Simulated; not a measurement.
# NiSnF6, PBEsol: a self-consistent calculation at fixed positions

Program: an electronic-structure code (development build), plane waves with its own PAW datasets. The cell is a slab in vacuum. It was generated, and needn't be a real material.

## Input

Lengths are in Å, energies in eV and positions fractional. Keys for the starting density, mixing and convergence are left out.

```yaml
crystal:
  lattice:
    - [5.031706, 0.0, 0.0]
    - [2.512509, 4.359174, 0.0]
    - [0.0, 0.0, 16.928066]
  atoms:
    - { symbol: Ni, position: [0.449406, 0.460279, 0.034363] }
    - { symbol: Sn, position: [0.779179, 0.791598, 0.163908] }
    - { symbol: F, position: [0.146669, 0.511991, 0.228474] }
    - { symbol: F, position: [0.726616, 0.132514, 0.234503] }
    - { symbol: F, position: [0.512468, 0.734589, 0.229745] }
    - { symbol: F, position: [0.427026, 0.073117, 0.097859] }
    - { symbol: F, position: [0.870312, 0.43518, 0.102491] }
    - { symbol: F, position: [0.057208, 0.845631, 0.100786] }
kpoints:
  mp_grid: { grid: [4, 4, 1], shift: [0.5, 0.5, 0.0] }
magnetization:
  spin_polarized: false
scf:
  occupations: { method: fermi_dirac, width: 0.1485 }
  lower_state_search: "off"
hamiltonian:
  pseudopotentials: { kind: paw }
  xc: pbesol
basis:
  ecutwfc: 420
```

## Result

- Free energy: -16551.1232 eV per cell, -2068.8904 eV per atom (its zero depends on the PAW datasets)
- Energy extrapolated to zero smearing: -16550.7154 eV per cell
- Valence electrons: 74
- k-points at the start of the run: 8
- Spin: not polarised

Electrons near each atom are the smooth valence density's integral over a sphere (radii in Å: Ni 1.38, Sn 1.40, F 0.96). The spheres may overlap, only waves up to 11 Å⁻¹ are summed, and the values aren't ionic charges.

| Atom | Electrons |
|---|---|
| Ni 1 | 16.68 |
| Sn 2 | 13.30 |
| F 3 | 6.59 |
| F 4 | 6.58 |
| F 5 | 6.67 |
| F 6 | 6.68 |
| F 7 | 6.70 |
| F 8 | 6.73 |

Long-wave Fourier components of the smooth valence density, as the integral over the cell of the density times exp(-iG·r), in electrons:

| h k l | d, Å | Re | Im |
|---|---|---|---|
| 0 0 1 | 16.928 | 43.5 | -48.7 |
| 0 0 2 | 8.464 | -4.22 | -42.7 |
| 0 0 3 | 5.643 | -11.5 | -10.8 |
| 1 0 0 | 4.359 | -11.5 | 6.44 |
| 0 1 0 | 4.359 | -11.4 | 7.98 |
| 1 1 0 | 4.356 | 1.12 | 14.1 |
| 0 0 4 | 4.232 | 5.54 | -5.71 |
| 1 0 1 | 4.222 | -1.03 | 2.09 |
| 1 0 -1 | 4.222 | -18.8 | -2.05 |
| 0 1 1 | 4.221 | -1.26 | 3.27 |
| 0 1 -1 | 4.221 | -20.1 | -0.03 |
| 1 1 1 | 4.219 | 12.9 | 14.9 |
| 1 1 -1 | 4.219 | -2.69 | 2.61 |
| 1 0 2 | 3.876 | -3.34 | -9.78 |

This state isn't known to be the ground state. Spin polarisation was switched off, and a magnetic state may lie much lower.
